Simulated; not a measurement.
# Tm2Pt6, PBE: a self-consistent calculation at fixed positions

Program: an electronic-structure code (development build), plane waves with its own PAW datasets. The cell matches entry 1523571 of the Crystallography Open Database, at 1.000 times its volume per atom.

## Input

Lengths are in Å, energies in eV and positions fractional. Keys for the starting density, mixing and convergence are left out.

```yaml
crystal:
  lattice:
    - [4.04066843, 0.0, 0.0]
    - [0.0, 8.08133686, 0.0]
    - [0.0, 0.0, 4.04066843]
  atoms:
    - { symbol: Tm, position: [0.0, 0.0, 0.0] }
    - { symbol: Tm, position: [0.0, 0.5, 0.0] }
    - { symbol: Pt, position: [0.0, 0.25, 0.5] }
    - { symbol: Pt, position: [0.0, 0.75, 0.5] }
    - { symbol: Pt, position: [0.5, 0.0, 0.5] }
    - { symbol: Pt, position: [0.5, 0.5, 0.5] }
    - { symbol: Pt, position: [0.5, 0.25, 0.0] }
    - { symbol: Pt, position: [0.5, 0.75, 0.0] }
kpoints:
  mp_grid: { grid: [5, 3, 5], shift: [0.0, 0.0, 0.0] }
magnetization:
  spin_polarized: true
scf:
  occupations: { method: fermi_dirac }
hamiltonian:
  pseudopotentials: { kind: paw }
  xc: pbe
basis:
  ecutwfc: 420
```

## Result

- Free energy: -100967.9316 eV per cell, -12620.9914 eV per atom (its zero depends on the PAW datasets)
- Energy extrapolated to zero smearing: -100967.6630 eV per cell
- Valence electrons: 154
- k-points at the start of the run: 38 (the crystal's symmetry wasn't imposed)
- Spin: collinear
- Total spin moment of the cell: about 3.7 μB

Electrons near each atom are the smooth valence density's integral over a sphere (radii in Å: Tm 1.40, Pt 1.40). The spheres may overlap, only waves up to 11 Å⁻¹ are summed, and the values aren't ionic charges. The spin moments are the program's own, from other spheres that don't overlap.

| Atom | Electrons | Spin moment, μB |
|---|---|---|
| Tm 1 | 21.18 | 1.69 |
| Tm 2 | 21.18 | 1.69 |
| Pt 3 | 17.01 | 0.06 |
| Pt 4 | 17.01 | 0.06 |
| Pt 5 | 17.01 | 0.06 |
| Pt 6 | 17.01 | 0.06 |
| Pt 7 | 17.01 | 0.06 |
| Pt 8 | 17.01 | 0.06 |

Long-wave Fourier components of the smooth valence density, as its integral over the cell times exp(-iG·r), in electrons:

| h k l | d, Å | Re | Im |
|---|---|---|---|
| 0 0 1 | 4.041 | 9.43 | 0.00 |
| 0 2 0 | 4.041 | 9.43 | 0.00 |
| 1 0 0 | 4.041 | 9.43 | 0.00 |
| 0 2 1 | 2.857 | 9.75 | 0.00 |
| 0 2 -1 | 2.857 | 9.75 | 0.00 |
| 1 0 1 | 2.857 | 9.74 | 0.00 |
| 1 0 -1 | 2.857 | 9.74 | 0.00 |
| 1 2 0 | 2.857 | 9.75 | 0.00 |
| 1 -2 0 | 2.857 | 9.75 | 0.00 |
| 1 2 1 | 2.333 | 74.9 | 0.00 |
| 1 2 -1 | 2.333 | 74.9 | 0.00 |
| 1 -2 1 | 2.333 | 74.9 | 0.00 |
| 1 -2 -1 | 2.333 | 74.9 | 0.00 |
| 0 0 2 | 2.020 | 62.1 | 0.00 |

This state isn't known to be the ground state. An open f shell has many self-consistent states, and a run often ends in a higher one.
